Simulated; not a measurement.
# GaAu, r2SCAN: a self-consistent calculation at fixed positions

Program: an electronic-structure code (development build), plane waves with its own PAW datasets. The system is an isolated atom, molecule or cluster in a periodic box.

## Input

Lengths are in Å, energies in eV and positions fractional. Keys for the starting density, mixing and convergence are left out.

```yaml
crystal:
  lattice:
    - [9.445509, 0.0, 0.0]
    - [0.0, 10.086945, 0.0]
    - [0.0, 0.0, 11.835141]
  atoms:
    - { symbol: Ga, position: [0.256333, 0.993421, 0.6165] }
    - { symbol: Au, position: [0.379725, 0.100796, 0.48755] }
kpoints:
  mp_grid: { grid: [1, 1, 1], shift: [0.0, 0.0, 0.0] }
magnetization:
  spin_polarized: false
scf:
  occupations: { method: fermi_dirac }
  lower_state_search: "off"
hamiltonian:
  pseudopotentials: { kind: paw }
  xc: r2scan
basis:
  ecutwfc: 500
```

## Result

- Free energy: -16950.7845 eV per cell, -8475.3922 eV per atom (its zero depends on the PAW datasets)
- Energy extrapolated to zero smearing: -16950.7845 eV per cell
- Valence electrons: 32
- k-points at the start of the run: 1
- Spin: not polarised

Electrons near each atom are the smooth valence density's integral over a sphere (radii in Å: Ga 1.40, Au 1.40). The spheres may overlap, only waves up to 11 Å⁻¹ are summed, and the values aren't ionic charges.

| Atom | Electrons |
|---|---|
| Ga 1 | 11.95 |
| Au 2 | 17.90 |

Long-wave Fourier components of the smooth valence density, as its integral over the cell times exp(-iG·r), in electrons:

| h k l | d, Å | Re | Im |
|---|---|---|---|
| 0 0 1 | 11.835 | -27.7 | 6.91 |
| 0 1 0 | 10.087 | 27.0 | -10.3 |
| 1 0 0 | 9.445 | -13.6 | -24.7 |
| 0 1 1 | 7.677 | -24.2 | 17.0 |
| 0 1 -1 | 7.677 | -21.9 | 3.14 |
| 1 0 1 | 7.383 | 20.1 | 21.5 |
| 1 0 -1 | 7.383 | 6.05 | 20.1 |
| 1 1 0 | 6.895 | -17.1 | -13.9 |
| 1 -1 0 | 6.895 | -4.08 | -28.8 |
| 1 1 1 | 5.957 | 24.1 | 12.0 |
| 1 1 -1 | 5.957 | 9.15 | 9.21 |
| 1 -1 1 | 5.957 | 10.2 | 24.5 |
| 1 -1 -1 | 5.957 | -2.75 | 25.3 |
| 0 0 2 | 5.918 | 17.7 | -8.84 |

This state isn't known to be the ground state.
